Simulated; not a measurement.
# H4Pb2, HSE06: a self-consistent calculation at fixed positions

Program: an electronic-structure code (development build), plane waves with its own PAW datasets. The cell is a known structure type with other elements put in, at an estimated volume. It was generated, and needn't be a real material.

## Input

Lengths are in Å, energies in eV and positions fractional. Keys for the starting density, mixing and convergence are left out.

```yaml
crystal:
  lattice:
    - [-4.504378, 0.0, 0.0]
    - [0.0, 0.0, 4.625546]
    - [0.0, 4.078366, 2.312773]
  atoms:
    - { symbol: H, position: [0.5, 0.83, 0.34] }
    - { symbol: H, position: [0.5, 0.17, 0.66] }
    - { symbol: H, position: [0.0, 0.39, 0.34] }
    - { symbol: H, position: [0.0, 0.73, 0.66] }
    - { symbol: Pb, position: [0.0, 0.06, 0.0] }
    - { symbol: Pb, position: [0.5, 0.5, 0.0] }
kpoints:
  mp_grid: { grid: [2, 3, 3], shift: [0, 0, 0] }
magnetization:
  spin_polarized: false
scf:
  occupations: { method: fermi_dirac }
hamiltonian:
  pseudopotentials: { kind: paw }
  xc: hse06
total_charge: -2
basis:
  ecutwfc: 420
```

## Result

The hybrid ran on the mesh above. Its free energy and density were then corrected to a 4×5×5 mesh, by adding the change that a PBE run showed between the two meshes.

- Free energy: -23863.5005 eV per cell, -3977.2501 eV per atom (its zero depends on the PAW datasets)
- Valence electrons: 34
- k-points at the start of the run: 8
- Spin: not polarised

Electrons near each atom are the smooth valence density's integral over a sphere (radii in Å: H 0.66, Pb 1.40). The spheres may overlap, only waves up to 11 Å⁻¹ are summed, and the values aren't ionic charges.

| Atom | Electrons |
|---|---|
| H 1 | 0.60 |
| H 2 | 0.60 |
| H 3 | 0.60 |
| H 4 | 0.60 |
| Pb 5 | 12.16 |
| Pb 6 | 12.16 |

Long-wave Fourier components of the smooth valence density, as its integral over the cell times exp(-iG·r), in electrons:

| h k l | d, Å | Re | Im |
|---|---|---|---|
| 0 0 1 | 4.078 | 17.4 | 0.00 |
| 0 1 0 | 4.024 | -0.61 | -3.21 |
| 0 1 1 | 4.024 | -0.61 | -3.21 |
| 1 1 0 | 3.001 | 13.0 | -2.48 |
| 1 1 1 | 3.001 | 13.0 | -2.48 |
| 1 -1 0 | 3.001 | 13.0 | 2.48 |
| 1 -1 -1 | 3.001 | 13.0 | 2.48 |
| 0 1 2 | 2.344 | -0.47 | -2.48 |
| 0 1 -1 | 2.344 | -0.47 | -2.48 |
| 0 2 1 | 2.313 | 11.3 | -4.45 |
| 2 0 0 | 2.252 | 12.4 | 0.00 |
| 1 1 2 | 2.079 | 10.7 | -2.04 |
| 1 1 -1 | 2.079 | 10.7 | -2.04 |
| 1 -1 1 | 2.079 | 10.7 | 2.04 |

This state isn't known to be the ground state.
